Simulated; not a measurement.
# O4S4La4Cu4, LDA: a self-consistent calculation at fixed positions

Program: an electronic-structure code (development build), plane waves with its own PAW datasets. The cell is a slab in vacuum. It was generated, and needn't be a real material.

## Input

Lengths are in Å, energies in eV and positions fractional. Keys for the starting density, mixing and convergence are left out.

```yaml
crystal:
  lattice:
    - [8.459725, 0.0, 0.0]
    - [0.148462, 4.069017, 0.0]
    - [0.0, 0.0, 22.14414213]
  atoms:
    - { symbol: O, position: [0.016685, 0.282548, 0.36284951] }
    - { symbol: O, position: [0.01551, 0.250082, 0.54137283] }
    - { symbol: O, position: [0.016363, 0.840709, 0.45900101] }
    - { symbol: O, position: [0.014536, 0.784045, 0.64246166] }
    - { symbol: S, position: [0.678663, 0.250356, 0.44693467] }
    - { symbol: S, position: [0.676546, 0.252167, 0.63280318] }
    - { symbol: S, position: [0.323371, 0.774114, 0.35987864] }
    - { symbol: S, position: [0.336716, 0.713004, 0.5473515] }
    - { symbol: La, position: [0.166597, 0.294081, 0.46506436] }
    - { symbol: La, position: [0.174353, 0.273776, 0.6407231] }
    - { symbol: La, position: [0.86107, 0.754601, 0.36325488] }
    - { symbol: La, position: [0.85941, 0.812166, 0.54859281] }
    - { symbol: Cu, position: [0.505142, 0.264325, 0.35753834] }
    - { symbol: Cu, position: [0.49733, 0.291161, 0.54620927] }
    - { symbol: Cu, position: [0.518017, 0.758058, 0.45813083] }
    - { symbol: Cu, position: [0.515314, 0.758831, 0.63863772] }
kpoints:
  mp_grid: { grid: [2, 5, 1], shift: [0.0, 0.5, 0.0] }
magnetization:
  spin_polarized: false
scf:
  occupations: { method: fermi_dirac }
hamiltonian:
  pseudopotentials: { kind: paw }
  xc: lda
basis:
  ecutwfc: 420
efield:
  axis: 3
  dipole_correction: true
```

## Result

- Free energy: -56240.4854 eV per cell, -3515.0303 eV per atom (its zero depends on the PAW datasets)
- Energy extrapolated to zero smearing: -56240.4429 eV per cell
- Valence electrons: 168
- k-points at the start of the run: 6
- Spin: not polarised

Electrons near each atom are the smooth valence density's integral over a sphere (radii in Å: O 0.95, S 1.32, La 1.40, Cu 1.40). The spheres may overlap, only waves up to 11 Å⁻¹ are summed, and the values aren't ionic charges.

| Atom | Electrons |
|---|---|
| O 1 | 5.53 |
| O 2 | 5.71 |
| O 3 | 5.64 |
| O 4 | 5.54 |
| S 5 | 5.30 |
| S 6 | 5.24 |
| S 7 | 5.08 |
| S 8 | 5.43 |
| La 9 | 8.38 |
| La 10 | 8.13 |
| La 11 | 8.19 |
| La 12 | 8.24 |
| Cu 13 | 18.24 |
| Cu 14 | 18.63 |
| Cu 15 | 18.39 |
| Cu 16 | 18.32 |

Long-wave Fourier components of the smooth valence density, as its integral over the cell times exp(-iG·r), in electrons:

| h k l | d, Å | Re | Im |
|---|---|---|---|
| 0 0 1 | 22.144 | -133 | 1.00 |
| 0 0 2 | 11.072 | 53.9 | -2.09 |
| 1 0 0 | 8.454 | -38.5 | -0.06 |
| 1 0 1 | 7.898 | 33.0 | -0.49 |
| 1 0 -1 | 7.898 | 27.9 | 0.41 |
| 0 0 3 | 7.381 | 15.1 | 2.93 |
| 1 0 2 | 6.719 | -14.8 | 1.39 |
| 1 0 -2 | 6.719 | -8.87 | -1.58 |
| 1 0 3 | 5.560 | -4.06 | -1.41 |
| 1 0 -3 | 5.560 | -6.05 | 3.65 |
| 0 0 4 | 5.536 | -34.8 | -2.87 |
| 1 0 4 | 4.631 | 11.9 | -0.57 |
| 1 0 -4 | 4.631 | 8.82 | -4.99 |
| 0 0 5 | 4.429 | 8.90 | 1.51 |

This state isn't known to be the ground state.
